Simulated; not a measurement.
# Al2Pd2Br2O2, PBE: a self-consistent calculation at fixed positions

Program: an electronic-structure code (development build), plane waves with its own PAW datasets. The cell is a known structure type with other elements put in, then strained and with its atoms displaced. It was generated, and needn't be a real material.

## Input

Lengths are in Å, energies in eV and positions fractional. Keys for the starting density, mixing and convergence are left out.

```yaml
crystal:
  lattice:
    - [3.614122, 0.001155, -0.002246]
    - [0.001155, 3.589403, -0.000793]
    - [-0.006246, -0.002206, 9.995753]
  atoms:
    - { symbol: Al, position: [0.236106, 0.241645, 0.891331] }
    - { symbol: Al, position: [0.737446, 0.743446, 0.109923] }
    - { symbol: Pd, position: [0.239471, 0.236136, 0.34337] }
    - { symbol: Pd, position: [0.750304, 0.745378, 0.657045] }
    - { symbol: Br, position: [0.251432, 0.245642, 0.591757] }
    - { symbol: Br, position: [0.750142, 0.758198, 0.402832] }
    - { symbol: O, position: [0.750953, 0.256342, 0.992887] }
    - { symbol: O, position: [0.252398, 0.75812, 0.000965] }
kpoints:
  mp_grid: { grid: [5, 5, 2], shift: [0.0, 0.5, 0.5] }
magnetization:
  spin_polarized: false
scf:
  occupations: { method: gaussian, width: 0.1209 }
  lower_state_search: "off"
hamiltonian:
  pseudopotentials: { kind: paw }
  xc: pbe
basis:
  ecutwfc: 420
```

## Result

- Free energy: -21721.8015 eV per cell, -2715.2252 eV per atom (its zero depends on the PAW datasets)
- Energy extrapolated to zero smearing: -21721.7811 eV per cell
- Valence electrons: 68
- k-points at the start of the run: 25
- Spin: not polarised

Electrons near each atom are the smooth valence density's integral over a sphere (radii in Å: Al 1.40, Pd 1.40, Br 1.40, O 0.95). The spheres may overlap, only waves up to 11 Å⁻¹ are summed, and the values aren't ionic charges.

| Atom | Electrons |
|---|---|
| Al 1 | 2.08 |
| Al 2 | 1.97 |
| Pd 3 | 17.34 |
| Pd 4 | 17.29 |
| Br 5 | 6.29 |
| Br 6 | 6.30 |
| O 7 | 5.67 |
| O 8 | 5.67 |

Long-wave Fourier components of the smooth valence density, as its integral over the cell times exp(-iG·r), in electrons:

| h k l | d, Å | Re | Im |
|---|---|---|---|
| 0 0 1 | 9.996 | -14.0 | 0.06 |
| 0 0 2 | 4.998 | 3.43 | 0.58 |
| 1 0 0 | 3.614 | 0.84 | 0.04 |
| 0 1 0 | 3.589 | 1.12 | 0.05 |
| 1 0 -1 | 3.400 | 16.3 | 0.70 |
| 1 0 1 | 3.397 | -17.3 | -0.56 |
| 0 1 -1 | 3.379 | 15.7 | 1.33 |
| 0 1 1 | 3.378 | -16.8 | -1.19 |
| 0 0 3 | 3.332 | 35.3 | 0.55 |
| 1 0 -2 | 2.930 | -16.7 | -1.02 |
| 1 0 2 | 2.927 | 16.0 | 0.50 |
| 0 1 -2 | 2.916 | -17.3 | -1.52 |
| 0 1 2 | 2.915 | 17.0 | 1.05 |
| 1 1 0 | 2.548 | -16.2 | -2.27 |

This state isn't known to be the ground state.
